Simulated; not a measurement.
# YbMn2Bi2, a composed functional: a self-consistent calculation at fixed positions

Program: an electronic-structure code (development build), plane waves with its own PAW datasets. The cell is a known structure type with other elements put in, at an estimated volume. It was generated, and needn't be a real material.

## Input

Lengths are in Å, energies in eV and positions fractional. Keys for the starting density, mixing and convergence are left out.

```yaml
crystal:
  lattice:
    - [4.690299, 0.0, 0.0]
    - [-2.34515, 4.061921, 0.0]
    - [0.0, 0.0, 7.715864]
  atoms:
    - { symbol: Yb, position: [0.0, 0.0, 0.0] }
    - { symbol: Mn, position: [0.3333, 0.6667, 0.62] }
    - { symbol: Mn, position: [0.6667, 0.3333, 0.38] }
    - { symbol: Bi, position: [0.3333, 0.6667, 0.26] }
    - { symbol: Bi, position: [0.6667, 0.3333, 0.74] }
kpoints:
  mp_grid: { grid: [5, 5, 3], shift: [0.0, 0.0, 0.0] }
magnetization:
  spin_polarized: false
scf:
  occupations: { method: gaussian, width: 0.1328 }
  lower_state_search: "off"
hamiltonian:
  pseudopotentials: { kind: paw }
  xc: { exchange: { rpw86: 0.18, pbe: 0.82 }, correlation: lda }
basis:
  ecutwfc: 420
```

## Result

- Free energy: -46766.6562 eV per cell, -9353.3312 eV per atom (its zero depends on the PAW datasets)
- Energy extrapolated to zero smearing: -46766.5910 eV per cell
- Valence electrons: 84
- k-points at the start of the run: 24
- Spin: not polarised

Electrons near each atom are the smooth valence density's integral over a sphere (radii in Å: Yb 1.40, Mn 1.40, Bi 1.40). The spheres may overlap, only waves up to 11 Å⁻¹ are summed, and the values aren't ionic charges.

| Atom | Electrons |
|---|---|
| Yb 1 | 21.98 |
| Mn 2 | 14.11 |
| Mn 3 | 14.11 |
| Bi 4 | 12.99 |
| Bi 5 | 12.99 |

Long-wave Fourier components of the smooth valence density, as the integral over the cell of the density times exp(-iG·r), in electrons:

| h k l | d, Å | Re | Im |
|---|---|---|---|
| 0 1 0 | 4.062 | -3.47 | 0.00 |
| 1 0 0 | 4.062 | -3.47 | 0.00 |
| 1 -1 0 | 4.062 | -3.49 | 0.00 |
| 0 0 2 | 3.858 | 0.29 | 0.00 |
| 0 1 1 | 3.594 | 29.7 | 0.00 |
| 0 1 -1 | 3.594 | 24.3 | 0.00 |
| 1 0 1 | 3.594 | 24.3 | 0.00 |
| 1 0 -1 | 3.594 | 29.7 | 0.00 |
| 1 -1 1 | 3.594 | 29.7 | 0.00 |
| 1 -1 -1 | 3.594 | 24.3 | 0.00 |
| 0 1 2 | 2.797 | 38.1 | 0.00 |
| 0 1 -2 | 2.797 | 6.83 | 0.00 |
| 1 0 2 | 2.797 | 6.83 | 0.00 |
| 1 0 -2 | 2.797 | 38.1 | 0.00 |

This state isn't known to be the ground state. Spin polarisation was switched off, and a magnetic state may lie much lower.
